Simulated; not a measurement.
# ZnPtC6N6, LDA: a self-consistent calculation at fixed positions

Program: an electronic-structure code (development build), plane waves with its own PAW datasets. The cell is strained, with displaced atoms. It was generated, and needn't be a real material.

## Input

Lengths are in Å, energies in eV and positions fractional. Keys for the starting density, mixing and convergence are left out.

```yaml
crystal:
  lattice:
    - [-0.05588047, 5.31455179, 5.32411531]
    - [5.33216095, -0.05896735, 5.32720219]
    - [5.29238655, 5.27786427, -0.01919295]
  atoms:
    - { symbol: Zn, position: [0.50577056, 0.49995176, 0.49145563] }
    - { symbol: Pt, position: [0.99704093, 0.99232184, 0.99912451] }
    - { symbol: C, position: [0.20663942, 0.18632304, 0.80389888] }
    - { symbol: C, position: [0.80827545, 0.8099075, 0.18920995] }
    - { symbol: C, position: [0.8009538, 0.20281124, 0.18703154] }
    - { symbol: C, position: [0.20791125, 0.81704958, 0.80053944] }
    - { symbol: C, position: [0.19031505, 0.79779345, 0.197053] }
    - { symbol: C, position: [0.79854279, 0.20782049, 0.81778] }
    - { symbol: "N", position: [0.30674054, 0.30367376, 0.68541219] }
    - { symbol: "N", position: [0.68704688, 0.70677328, 0.30294163] }
    - { symbol: "N", position: [0.70338348, 0.32699212, 0.27928664] }
    - { symbol: "N", position: [0.29733999, 0.68699306, 0.71214688] }
    - { symbol: "N", position: [0.28946331, 0.7132902, 0.2965907] }
    - { symbol: "N", position: [0.69266756, 0.29053582, 0.70783622] }
kpoints:
  mp_grid: { grid: [3, 3, 3], shift: [0.5, 0.5, 0.0] }
magnetization:
  spin_polarized: false
scf:
  occupations: { method: fermi_dirac }
  lower_state_search: "off"
hamiltonian:
  pseudopotentials: { kind: paw }
  xc: lda
basis:
  ecutwfc: 420
```

## Result

- Free energy: -19184.3744 eV per cell, -1370.3125 eV per atom (its zero depends on the PAW datasets)
- Energy extrapolated to zero smearing: -19184.3744 eV per cell
- Valence electrons: 84
- k-points at the start of the run: 14
- Spin: not polarised

Electrons near each atom are the smooth valence density's integral over a sphere (radii in Å: Zn 1.40, Pt 1.40, C 1.06, N 1.02). The spheres may overlap, only waves up to 11 Å⁻¹ are summed, and the values aren't ionic charges.

| Atom | Electrons |
|---|---|
| Zn 1 | 11.51 |
| Pt 2 | 17.56 |
| C 3 | 4.53 |
| C 4 | 4.52 |
| C 5 | 4.54 |
| C 6 | 4.55 |
| C 7 | 5.02 |
| C 8 | 4.62 |
| N 9 | 5.28 |
| N 10 | 5.20 |
| N 11 | 5.29 |
| N 12 | 5.21 |
| N 13 | 5.55 |
| N 14 | 5.28 |

Long-wave Fourier components of the smooth valence density, as its integral over the cell times exp(-iG·r), in electrons:

| h k l | d, Å | Re | Im |
|---|---|---|---|
| 0 1 0 | 6.198 | 2.93 | 0.92 |
| 1 0 0 | 6.193 | 2.54 | 0.36 |
| 0 0 1 | 6.136 | 4.48 | -0.60 |
| 1 1 1 | 6.107 | 3.77 | 0.59 |
| 0 1 1 | 5.340 | 44.0 | 1.20 |
| 1 1 0 | 5.335 | 44.0 | 0.41 |
| 1 0 1 | 5.325 | 43.6 | 0.92 |
| 1 -1 0 | 3.805 | 14.1 | -1.70 |
| 1 0 -1 | 3.780 | 14.2 | 1.18 |
| 0 1 -1 | 3.777 | 13.9 | -0.70 |
| 1 2 1 | 3.768 | 15.5 | 2.44 |
| 2 1 1 | 3.761 | 14.7 | -0.16 |
| 1 1 2 | 3.737 | 14.5 | 2.33 |
| 1 -1 -1 | 3.236 | 2.13 | 0.19 |

This state isn't known to be the ground state.
